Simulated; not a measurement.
# Tm2SeO2, PBE: a self-consistent calculation at fixed positions

Program: an electronic-structure code (development build), plane waves with its own PAW datasets. The cell is a known structure type with other elements put in, then strained and with its atoms displaced. It was generated, and needn't be a real material.

## Input

Lengths are in Å, energies in eV and positions fractional. Keys for the starting density, mixing and convergence are left out.

```yaml
crystal:
  lattice:
    - [1.878784, 3.3022, -0.007951]
    - [-1.9582, 3.348051, 0.031113]
    - [-0.068078, 0.023304, 6.576893]
  atoms:
    - { symbol: Tm, position: [0.34126, 0.323391, 0.281791] }
    - { symbol: Tm, position: [0.662605, 0.663343, 0.719955] }
    - { symbol: Se, position: [0.995451, 0.998459, 0.003184] }
    - { symbol: O, position: [0.339031, 0.325961, 0.632963] }
    - { symbol: O, position: [0.677762, 0.670196, 0.367736] }
kpoints:
  mp_grid: { grid: [6, 5, 3], shift: [0.5, 0.0, 0.5] }
magnetization:
  spin_polarized: false
scf:
  occupations: { method: fermi_dirac }
  lower_state_search: "off"
hamiltonian:
  pseudopotentials: { kind: paw }
  xc: pbe
basis:
  ecutwfc: 420
```

## Result

- Free energy: -32434.6537 eV per cell, -6486.9307 eV per atom (its zero depends on the PAW datasets)
- Energy extrapolated to zero smearing: -32434.2666 eV per cell
- Valence electrons: 74
- k-points at the start of the run: 45
- Spin: not polarised

Electrons near each atom are the smooth valence density's integral over a sphere (radii in Å: Tm 1.40, Se 1.40, O 0.95). The spheres may overlap, only waves up to 11 Å⁻¹ are summed, and the values aren't ionic charges.

| Atom | Electrons |
|---|---|
| Tm 1 | 20.96 |
| Tm 2 | 20.94 |
| Se 3 | 15.15 |
| O 4 | 5.66 |
| O 5 | 5.66 |

Long-wave Fourier components of the smooth valence density, as the integral over the cell of the density times exp(-iG·r), in electrons:

| h k l | d, Å | Re | Im |
|---|---|---|---|
| 0 0 1 | 6.576 | -1.05 | -0.23 |
| 0 1 0 | 3.357 | -8.98 | -0.61 |
| 1 1 0 | 3.324 | -9.78 | 0.19 |
| 1 0 0 | 3.289 | -10.7 | 0.80 |
| 0 0 2 | 3.288 | -19.9 | -0.12 |
| 0 1 1 | 3.016 | -4.30 | -0.91 |
| 1 1 1 | 2.975 | 38.4 | 1.01 |
| 0 1 -1 | 2.965 | 37.5 | 1.68 |
| 1 1 -1 | 2.959 | -4.08 | -0.55 |
| 1 0 -1 | 2.958 | 37.0 | 0.48 |
| 1 0 1 | 2.925 | -3.07 | 0.01 |
| 0 1 2 | 2.374 | 23.8 | 0.32 |
| 1 1 2 | 2.345 | 18.7 | -0.26 |
| 1 0 -2 | 2.342 | 20.3 | 0.28 |

This state isn't known to be the ground state. Spin polarisation was switched off, and a magnetic state may lie much lower.
